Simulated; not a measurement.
# Ti10Sn4Fe2, r2SCAN: a self-consistent calculation at fixed positions

Program: an electronic-structure code (development build), plane waves with its own PAW datasets. The cell is a known structure type with other elements put in, then strained and with its atoms displaced. It was generated, and needn't be a real material.

## Input

Lengths are in Å, energies in eV and positions fractional. Keys for the starting density, mixing and convergence are left out.

```yaml
crystal:
  lattice:
    - [0.03244, 0.077563, 5.211918]
    - [5.19206, -4.976336, 2.560766]
    - [5.368317, 5.185033, -2.495786]
  atoms:
    - { symbol: Ti, position: [0.754469, 0.501573, 0.485454] }
    - { symbol: Ti, position: [0.22397, 0.515761, 0.479534] }
    - { symbol: Sn, position: [0.679602, 0.476881, 0.835281] }
    - { symbol: Sn, position: [0.189473, 0.181467, 0.505089] }
    - { symbol: Sn, position: [0.31674, 0.522164, 0.167859] }
    - { symbol: Sn, position: [0.875858, 0.798753, 0.51178] }
    - { symbol: Ti, position: [0.211531, 0.832866, 0.291297] }
    - { symbol: Ti, position: [0.103732, 0.684324, 0.868421] }
    - { symbol: Ti, position: [0.822662, 0.121093, 0.711966] }
    - { symbol: Ti, position: [0.964437, 0.244888, 0.146369] }
    - { symbol: Ti, position: [0.273294, 0.307653, 0.89225] }
    - { symbol: Ti, position: [0.448587, 0.861002, 0.710419] }
    - { symbol: Ti, position: [0.744628, 0.699566, 0.185889] }
    - { symbol: Ti, position: [0.553339, 0.162728, 0.260092] }
    - { symbol: Fe, position: [0.234456, 0.006957, 0.001534] }
    - { symbol: Fe, position: [0.72879, 0.00434, 0.000363] }
kpoints:
  mp_grid: { grid: [4, 3, 3], shift: [0.5, 0.5, 0.0] }
magnetization:
  spin_polarized: false
scf:
  occupations: { method: fermi_dirac }
  lower_state_search: "off"
hamiltonian:
  pseudopotentials: { kind: paw }
  xc: r2scan
basis:
  ecutwfc: 500
```

## Result

- Free energy: -58169.9012 eV per cell, -3635.6188 eV per atom (its zero depends on the PAW datasets)
- Energy extrapolated to zero smearing: -58169.5829 eV per cell
- Valence electrons: 208
- k-points at the start of the run: 18
- Spin: not polarised

Electrons near each atom are the smooth valence density's integral over a sphere (radii in Å: Ti 1.40, Sn 1.40, Fe 1.40). The spheres may overlap, only waves up to 11 Å⁻¹ are summed, and the values aren't ionic charges.

| Atom | Electrons |
|---|---|
| Ti 1 | 11.11 |
| Ti 2 | 11.29 |
| Sn 3 | 12.54 |
| Sn 4 | 12.60 |
| Sn 5 | 12.90 |
| Sn 6 | 12.82 |
| Ti 7 | 10.93 |
| Ti 8 | 10.89 |
| Ti 9 | 10.76 |
| Ti 10 | 11.01 |
| Ti 11 | 10.93 |
| Ti 12 | 10.72 |
| Ti 13 | 10.89 |
| Ti 14 | 10.86 |
| Fe 15 | 15.88 |
| Fe 16 | 15.78 |

Long-wave Fourier components of the smooth valence density, as its integral over the cell times exp(-iG·r), in electrons:

| h k l | d, Å | Re | Im |
|---|---|---|---|
| 0 0 1 | 7.496 | 14.0 | -5.51 |
| 0 1 0 | 7.203 | 7.18 | 0.89 |
| 0 1 1 | 5.277 | 19.0 | -4.80 |
| 0 1 -1 | 5.115 | 15.9 | -11.2 |
| 1 0 0 | 4.699 | 7.74 | -6.79 |
| 1 1 0 | 4.693 | -2.41 | 4.51 |
| 1 0 -1 | 4.651 | 0.52 | -3.01 |
| 1 1 -1 | 4.588 | 0.49 | 1.78 |
| 0 0 2 | 3.748 | 14.0 | 1.44 |
| 0 2 0 | 3.602 | 9.98 | -11.8 |
| 1 1 1 | 3.560 | 13.7 | 3.16 |
| 1 0 1 | 3.537 | -14.0 | -2.61 |
| 1 0 -2 | 3.476 | 9.37 | -7.97 |
| 1 -1 -1 | 3.460 | -4.62 | 8.51 |

This state isn't known to be the ground state.
